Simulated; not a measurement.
# InPt2La, PBE: a self-consistent calculation at fixed positions

Program: an electronic-structure code (development build), plane waves with its own PAW datasets. The cell is a known structure type with other elements put in, then strained and with its atoms displaced. It was generated, and needn't be a real material.

## Input

Lengths are in Å, energies in eV and positions fractional. Keys for the starting density, mixing and convergence are left out.

```yaml
crystal:
  lattice:
    - [-0.012053, 3.634093, 3.565439]
    - [3.450635, 0.025213, 3.528173]
    - [3.466288, 3.612479, 0.009561]
  atoms:
    - { symbol: In, position: [0.046046, 0.980723, 0.976167] }
    - { symbol: Pt, position: [0.211105, 0.204729, 0.316739] }
    - { symbol: Pt, position: [0.763922, 0.696079, 0.738927] }
    - { symbol: La, position: [0.490777, 0.483706, 0.481343] }
kpoints:
  mp_grid: { grid: [5, 5, 5], shift: [0.0, 0.5, 0.0] }
magnetization:
  spin_polarized: false
scf:
  occupations: { method: methfessel_paxton, width: 0.0389 }
  lower_state_search: "off"
hamiltonian:
  pseudopotentials: { kind: paw }
  xc: pbe
basis:
  ecutwfc: 420
```

## Result

- Free energy: -36896.9258 eV per cell, -9224.2315 eV per atom (its zero depends on the PAW datasets)
- Energy extrapolated to zero smearing: -36896.9258 eV per cell
- Valence electrons: 60
- k-points at the start of the run: 63
- Spin: not polarised

Electrons near each atom are the smooth valence density's integral over a sphere (radii in Å: In 1.40, Pt 1.40, La 1.40). The spheres may overlap, only waves up to 11 Å⁻¹ are summed, and the values aren't ionic charges.

| Atom | Electrons |
|---|---|
| In 1 | 11.45 |
| Pt 2 | 16.95 |
| Pt 3 | 16.92 |
| La 4 | 8.31 |

Long-wave Fourier components of the smooth valence density, as its integral over the cell times exp(-iG·r), in electrons:

| h k l | d, Å | Re | Im |
|---|---|---|---|
| 1 0 0 | 4.112 | 7.39 | -2.69 |
| 1 1 1 | 4.093 | 6.32 | -1.24 |
| 0 0 1 | 4.080 | -3.28 | 1.83 |
| 0 1 0 | 4.055 | 2.55 | 0.30 |
| 1 0 1 | 3.610 | -11.3 | 2.17 |
| 1 1 0 | 3.542 | -9.29 | -10.1 |
| 0 1 1 | 3.464 | -10.4 | 0.14 |
| 2 1 1 | 2.545 | 26.2 | 4.26 |
| 0 1 -1 | 2.512 | 24.6 | 8.00 |
| 1 1 2 | 2.501 | 25.5 | 2.53 |
| 1 -1 0 | 2.498 | 25.5 | -6.68 |
| 1 0 -1 | 2.486 | 24.1 | 1.28 |
| 1 2 1 | 2.467 | 23.6 | 10.4 |
| 2 0 1 | 2.174 | 1.79 | -2.66 |

This state isn't known to be the ground state.
